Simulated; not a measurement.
# F6Pb2Co, BLYP: a self-consistent calculation at fixed positions

Program: an electronic-structure code (development build), plane waves with its own PAW datasets. The cell is a known structure type with other elements put in, then strained and with its atoms displaced. It was generated, and needn't be a real material.

## Input

Lengths are in Å, energies in eV and positions fractional. Keys for the starting density, mixing and convergence are left out.

```yaml
crystal:
  lattice:
    - [0.038023, 3.98409, 4.138018]
    - [4.057707, 0.060811, 4.11523]
    - [4.120642, 4.024238, -0.002124]
  atoms:
    - { symbol: F, position: [0.792936, 0.196825, 0.19876] }
    - { symbol: F, position: [0.182069, 0.811944, 0.187577] }
    - { symbol: F, position: [0.190899, 0.836233, 0.770829] }
    - { symbol: F, position: [0.826263, 0.167212, 0.801099] }
    - { symbol: F, position: [0.198602, 0.19054, 0.804811] }
    - { symbol: F, position: [0.813836, 0.79175, 0.206942] }
    - { symbol: Pb, position: [0.256123, 0.246604, 0.249082] }
    - { symbol: Pb, position: [0.735501, 0.71586, 0.82016] }
    - { symbol: Co, position: [0.031377, 0.958073, 0.985116] }
kpoints:
  mp_grid: { grid: [4, 4, 4], shift: [0.5, 0.0, 0.0] }
magnetization:
  spin_polarized: false
scf:
  occupations: { method: fermi_dirac, width: 0.0374 }
  lower_state_search: "off"
hamiltonian:
  pseudopotentials: { kind: paw }
  xc: blyp
basis:
  ecutwfc: 420
```

## Result

- Free energy: -33856.9473 eV per cell, -3761.8830 eV per atom (its zero depends on the PAW datasets)
- Energy extrapolated to zero smearing: -33856.9415 eV per cell
- Valence electrons: 87
- k-points at the start of the run: 32
- Spin: not polarised

Electrons near each atom are the smooth valence density's integral over a sphere (radii in Å: F 0.96, Pb 1.40, Co 1.39). The spheres may overlap, only waves up to 11 Å⁻¹ are summed, and the values aren't ionic charges.

| Atom | Electrons |
|---|---|
| F 1 | 6.74 |
| F 2 | 7.22 |
| F 3 | 7.30 |
| F 4 | 6.98 |
| F 5 | 6.83 |
| F 6 | 6.89 |
| Pb 7 | 11.75 |
| Pb 8 | 11.75 |
| Co 9 | 25.46 |

Long-wave Fourier components of the smooth valence density, as its integral over the cell times exp(-iG·r), in electrons:

| h k l | d, Å | Re | Im |
|---|---|---|---|
| 0 0 1 | 4.724 | 30.1 | 0.64 |
| 1 1 1 | 4.721 | 26.4 | 2.79 |
| 1 0 0 | 4.660 | 26.9 | -2.92 |
| 0 1 0 | 4.626 | 26.9 | 3.49 |
| 1 1 0 | 4.128 | 10.3 | -2.08 |
| 0 1 1 | 4.069 | 9.21 | 8.28 |
| 1 0 1 | 3.973 | 11.5 | 2.82 |
| 1 0 -1 | 2.907 | 18.2 | -0.43 |
| 1 2 1 | 2.889 | 20.1 | 7.30 |
| 1 1 2 | 2.879 | 18.5 | -3.60 |
| 2 1 1 | 2.870 | 21.6 | 0.00 |
| 0 1 -1 | 2.855 | 18.9 | 3.37 |
| 1 -1 0 | 2.808 | 20.9 | -8.15 |
| 1 1 -1 | 2.483 | 3.36 | -2.48 |

This state isn't known to be the ground state.
